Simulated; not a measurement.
# Pb3Cu, PBE: a self-consistent calculation at fixed positions

Program: an electronic-structure code (development build), plane waves with its own PAW datasets. The cell is a known structure type with other elements put in, then strained and with its atoms displaced. It was generated, and needn't be a real material.

## Input

Lengths are in Å, energies in eV and positions fractional. Keys for the starting density, mixing and convergence are left out.

```yaml
crystal:
  lattice:
    - [4.95587, 0.079428, -0.003401]
    - [0.079428, 4.671376, 0.013623]
    - [-0.003401, 0.013623, 4.62473]
  atoms:
    - { symbol: Pb, position: [0.007289, 0.50524, 0.487812] }
    - { symbol: Pb, position: [0.5045, 0.99772, 0.488283] }
    - { symbol: Pb, position: [0.504721, 0.491452, 0.010547] }
    - { symbol: Cu, position: [0.9956, 0.020671, 0.007387] }
kpoints:
  mp_grid: { grid: [4, 4, 4], shift: [0.5, 0.5, 0.0] }
magnetization:
  spin_polarized: false
scf:
  occupations: { method: fermi_dirac }
  lower_state_search: "off"
hamiltonian:
  pseudopotentials: { kind: paw }
  xc: pbe
basis:
  ecutwfc: 420
```

## Result

- Free energy: -42343.3816 eV per cell, -10585.8454 eV per atom (its zero depends on the PAW datasets)
- Energy extrapolated to zero smearing: -42343.3512 eV per cell
- Valence electrons: 61
- k-points at the start of the run: 32
- Spin: not polarised

Electrons near each atom are the smooth valence density's integral over a sphere (radii in Å: Pb 1.40, Cu 1.40). The spheres may overlap, only waves up to 11 Å⁻¹ are summed, and the values aren't ionic charges.

| Atom | Electrons |
|---|---|
| Pb 1 | 11.98 |
| Pb 2 | 11.97 |
| Pb 3 | 11.97 |
| Cu 4 | 18.08 |

Long-wave Fourier components of the smooth valence density, as its integral over the cell times exp(-iG·r), in electrons:

| h k l | d, Å | Re | Im |
|---|---|---|---|
| 1 0 0 | 4.954 | 6.28 | 0.60 |
| 0 1 0 | 4.669 | 6.29 | -2.25 |
| 0 0 1 | 4.625 | 6.41 | -3.03 |
| 1 1 0 | 3.455 | 6.87 | -0.59 |
| 1 0 -1 | 3.383 | 6.91 | 1.01 |
| 1 0 1 | 3.378 | 6.97 | 0.63 |
| 1 -1 0 | 3.343 | 6.76 | 2.17 |
| 0 1 1 | 3.296 | 6.75 | -2.93 |
| 0 1 -1 | 3.276 | 6.94 | -2.64 |
| 1 1 1 | 2.772 | 34.3 | -1.98 |
| 1 1 -1 | 2.764 | 34.3 | -1.81 |
| 1 -1 -1 | 2.716 | 33.5 | 1.35 |
| 1 -1 1 | 2.703 | 33.5 | 1.18 |
| 2 0 0 | 2.477 | 30.9 | -0.49 |

This state isn't known to be the ground state.
